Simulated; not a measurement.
# Mo2O8Cl2Fe2, PBE +U: a self-consistent calculation at fixed positions

Program: an electronic-structure code (development build), plane waves with its own PAW datasets. The cell is strained, with displaced atoms. It was generated, and needn't be a real material.

## Input

Lengths are in Å, energies in eV and positions fractional. Keys for the starting density, mixing and convergence are left out.

```yaml
crystal:
  lattice:
    - [6.628881, 0.046872, 0.03072]
    - [0.046872, 6.688415, -0.064859]
    - [0.023385, -0.049372, 5.021554]
  atoms:
    - { symbol: Mo, position: [0.736773, 0.259414, 0.002986], spin: 2.0 }
    - { symbol: Mo, position: [0.244321, 0.743183, 0.984799], spin: -2.0 }
    - { symbol: O, position: [0.252888, 0.958357, 0.171425] }
    - { symbol: O, position: [0.52565, 0.251683, 0.210116] }
    - { symbol: O, position: [0.242892, 0.522067, 0.215633] }
    - { symbol: O, position: [0.975748, 0.230206, 0.205596] }
    - { symbol: O, position: [0.733072, 0.033089, 0.7904] }
    - { symbol: O, position: [0.029255, 0.765633, 0.794195] }
    - { symbol: O, position: [0.754197, 0.448505, 0.777703] }
    - { symbol: O, position: [0.466529, 0.767694, 0.788073] }
    - { symbol: Cl, position: [0.240299, 0.247774, 0.709892] }
    - { symbol: Cl, position: [0.759812, 0.726389, 0.290068] }
    - { symbol: Fe, position: [0.262288, 0.245959, 0.295515], spin: 4.0 }
    - { symbol: Fe, position: [0.759461, 0.75187, 0.719788], spin: -4.0 }
kpoints:
  mp_grid: { grid: [3, 3, 4], shift: [0.5, 0.5, 0.5] }
magnetization:
  spin_polarized: true
scf:
  occupations: { method: fermi_dirac }
hamiltonian:
  pseudopotentials: { kind: paw }
  xc: pbe
  hubbard:
    projectors: all-electron-ortho-atomic
    sites:
      - { species: Fe, l: d, u_eff: 1.61 }
      - { species: Mo, l: d, u_eff: 0.84 }
total_charge: 1
basis:
  ecutwfc: 420
```

## Result

- Free energy: -25573.4738 eV per cell, -1826.6767 eV per atom (its zero depends on the PAW datasets)
- Energy extrapolated to zero smearing: -25573.3999 eV per cell
- Valence electrons: 121
- k-points at the start of the run: 18
- Spin: collinear
- Total spin moment of the cell: about -0.4 μB

Electrons near each atom are the smooth valence density's integral over a sphere (radii in Å: Mo 1.40, O 0.95, Cl 1.28, Fe 1.40). The spheres may overlap, only waves up to 11 Å⁻¹ are summed, and the values aren't ionic charges. The spin moments are the program's own, from other spheres that don't overlap.

| Atom | Electrons | Spin moment, μB |
|---|---|---|
| Mo 1 | 14.04 | -0.01 |
| Mo 2 | 14.28 | 0.00 |
| O 3 | 5.78 | 0.03 |
| O 4 | 5.82 | 0.04 |
| O 5 | 5.63 | 0.08 |
| O 6 | 5.60 | 0.07 |
| O 7 | 5.67 | -0.07 |
| O 8 | 5.82 | -0.07 |
| O 9 | 5.75 | -0.05 |
| O 10 | 5.71 | -0.07 |
| Cl 11 | 6.24 | 0.19 |
| Cl 12 | 6.22 | -0.19 |
| Fe 13 | 16.26 | 3.12 |
| Fe 14 | 15.96 | -3.47 |

Long-wave Fourier components of the smooth valence density, as its integral over the cell times exp(-iG·r), in electrons:

| h k l | d, Å | Re | Im |
|---|---|---|---|
| 0 1 0 | 6.687 | 0.42 | -0.78 |
| 1 0 0 | 6.628 | -0.31 | -0.50 |
| 0 0 1 | 5.021 | 23.6 | 1.63 |
| 1 1 0 | 4.741 | -8.25 | 2.12 |
| 1 -1 0 | 4.674 | 7.42 | -4.13 |
| 0 1 -1 | 4.053 | 32.9 | -0.42 |
| 1 0 1 | 4.021 | -30.5 | 0.89 |
| 1 0 -1 | 3.984 | 29.9 | -1.41 |
| 0 1 1 | 3.978 | -30.3 | 3.09 |
| 1 1 -1 | 3.459 | 26.1 | -0.56 |
| 1 -1 1 | 3.457 | -27.5 | -3.78 |
| 1 1 1 | 3.435 | 27.0 | 0.44 |
| 1 -1 -1 | 3.387 | -25.4 | 0.93 |
| 0 2 0 | 3.344 | -49.4 | 1.62 |

This state isn't known to be the ground state.
